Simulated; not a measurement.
# F6BaPb, B3LYP: a self-consistent calculation at fixed positions

Program: an electronic-structure code (development build), plane waves with its own PAW datasets. The cell is strained, with displaced atoms. It was generated, and needn't be a real material.

## Input

Lengths are in Å, energies in eV and positions fractional. Keys for the starting density, mixing and convergence are left out.

```yaml
crystal:
  lattice:
    - [4.991583, 0.00829, 0.007299]
    - [-0.585386, 4.970748, -0.003543]
    - [-0.587548, -0.674701, 4.912857]
  atoms:
    - { symbol: F, position: [0.263953, 0.271175, 0.904713] }
    - { symbol: F, position: [0.849421, 0.281101, 0.266244] }
    - { symbol: F, position: [0.269613, 0.83229, 0.317561] }
    - { symbol: F, position: [0.730773, 0.793968, 0.164717] }
    - { symbol: F, position: [0.700918, 0.150657, 0.75319] }
    - { symbol: F, position: [0.102684, 0.750977, 0.77518] }
    - { symbol: Ba, position: [0.47991, 0.515701, 0.544529] }
    - { symbol: Pb, position: [0.006175, 0.001149, 0.970721] }
kpoints:
  mp_grid: { grid: [2, 2, 2], shift: [0, 0, 0] }
magnetization:
  spin_polarized: false
scf:
  occupations: { method: gaussian, width: 0.0386 }
hamiltonian:
  pseudopotentials: { kind: paw }
  xc: b3lyp
basis:
  ecutwfc: 420
```

## Result

The hybrid ran on the mesh above. Its free energy and density were then corrected to a 4×4×4 mesh, by adding the change that a BLYP run showed between the two meshes.

- Free energy: -22752.2721 eV per cell, -2844.0340 eV per atom (its zero depends on the PAW datasets)
- Valence electrons: 66
- k-points at the start of the run: 8
- Spin: not polarised

Electrons near each atom are the smooth valence density's integral over a sphere (radii in Å: F 0.96, Ba 1.40, Pb 1.40). The spheres may overlap, only waves up to 11 Å⁻¹ are summed, and the values aren't ionic charges.

| Atom | Electrons |
|---|---|
| F 1 | 6.85 |
| F 2 | 6.71 |
| F 3 | 6.74 |
| F 4 | 6.74 |
| F 5 | 6.77 |
| F 6 | 7.04 |
| Ba 7 | 7.36 |
| Pb 8 | 13.42 |

Long-wave Fourier components of the smooth valence density, as the integral over the cell of the density times exp(-iG·r), in electrons:

| h k l | d, Å | Re | Im |
|---|---|---|---|
| 0 1 0 | 4.925 | 10.8 | 0.83 |
| 1 0 0 | 4.915 | 8.95 | 0.03 |
| 0 0 1 | 4.913 | 10.6 | 1.97 |
| 0 1 -1 | 3.743 | 6.11 | -3.64 |
| 1 -1 0 | 3.733 | 4.42 | 0.68 |
| 1 0 -1 | 3.730 | 7.01 | -0.71 |
| 1 1 0 | 3.271 | 16.2 | 3.42 |
| 1 0 1 | 3.265 | 17.2 | 0.53 |
| 0 1 1 | 3.263 | 16.7 | -2.52 |
| 1 1 -1 | 2.979 | 10.7 | 0.82 |
| 1 -1 1 | 2.976 | 17.7 | 2.52 |
| 1 -1 -1 | 2.968 | 8.65 | -1.88 |
| 1 1 1 | 2.523 | -18.3 | 5.46 |
| 0 2 0 | 2.463 | -14.1 | 4.79 |

This state isn't known to be the ground state.
